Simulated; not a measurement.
# W2Al2B2, r2SCAN: a self-consistent calculation at fixed positions

Program: an electronic-structure code (development build), plane waves with its own PAW datasets. The cell is strained, with displaced atoms. It was generated, and needn't be a real material.

## Input

Lengths are in Å, energies in eV and positions fractional. Keys for the starting density, mixing and convergence are left out.

```yaml
crystal:
  lattice:
    - [3.171042, -0.031082, 0.017563]
    - [1.653022, -6.894244, 0.060344]
    - [-0.017017, 0.023004, -3.137669]
  atoms:
    - { symbol: W, position: [0.912284, 0.165546, 0.738924] }
    - { symbol: W, position: [0.076662, 0.8554, 0.185035] }
    - { symbol: Al, position: [0.31895, 0.400707, 0.286124] }
    - { symbol: Al, position: [0.707295, 0.596875, 0.731812] }
    - { symbol: B, position: [0.466077, 0.057908, 0.244706] }
    - { symbol: B, position: [0.512207, 0.953883, 0.724695] }
kpoints:
  mp_grid: { grid: [6, 3, 6], shift: [0.0, 0.5, 0.5] }
magnetization:
  spin_polarized: false
scf:
  occupations: { method: gaussian, width: 0.0677 }
  lower_state_search: "off"
hamiltonian:
  pseudopotentials: { kind: paw }
  xc: r2scan
basis:
  ecutwfc: 500
```

## Result

- Free energy: -22188.6154 eV per cell, -3698.1026 eV per atom (its zero depends on the PAW datasets)
- Energy extrapolated to zero smearing: -22188.6153 eV per cell
- Valence electrons: 40
- k-points at the start of the run: 54
- Spin: not polarised

Electrons near each atom are the smooth valence density's integral over a sphere (radii in Å: W 1.40, Al 1.40, B 1.15). The spheres may overlap, only waves up to 11 Å⁻¹ are summed, and the values aren't ionic charges.

| Atom | Electrons |
|---|---|
| W 1 | 13.10 |
| W 2 | 13.11 |
| Al 3 | 2.54 |
| Al 4 | 2.43 |
| B 5 | 3.79 |
| B 6 | 3.77 |

Long-wave Fourier components of the smooth valence density, as its integral over the cell times exp(-iG·r), in electrons:

| h k l | d, Å | Re | Im |
|---|---|---|---|
| 0 1 0 | 6.877 | 15.0 | -1.12 |
| 0 2 0 | 3.439 | -2.94 | 0.65 |
| 0 0 1 | 3.137 | 2.16 | 0.62 |
| 1 1 0 | 3.103 | 10.6 | -0.50 |
| 1 0 0 | 3.076 | 9.95 | 0.29 |
| 0 1 -1 | 2.870 | -8.35 | 3.04 |
| 0 1 1 | 2.839 | 11.1 | 2.18 |
| 1 2 0 | 2.632 | 0.09 | -0.20 |
| 1 -1 0 | 2.584 | -0.65 | -0.16 |
| 0 2 -1 | 2.335 | -8.55 | 3.51 |
| 0 2 1 | 2.301 | 7.51 | 0.90 |
| 0 3 0 | 2.292 | -8.49 | 1.81 |
| 1 1 -1 | 2.221 | -2.71 | 0.72 |
| 1 0 -1 | 2.204 | 6.05 | -1.23 |

This state isn't known to be the ground state.
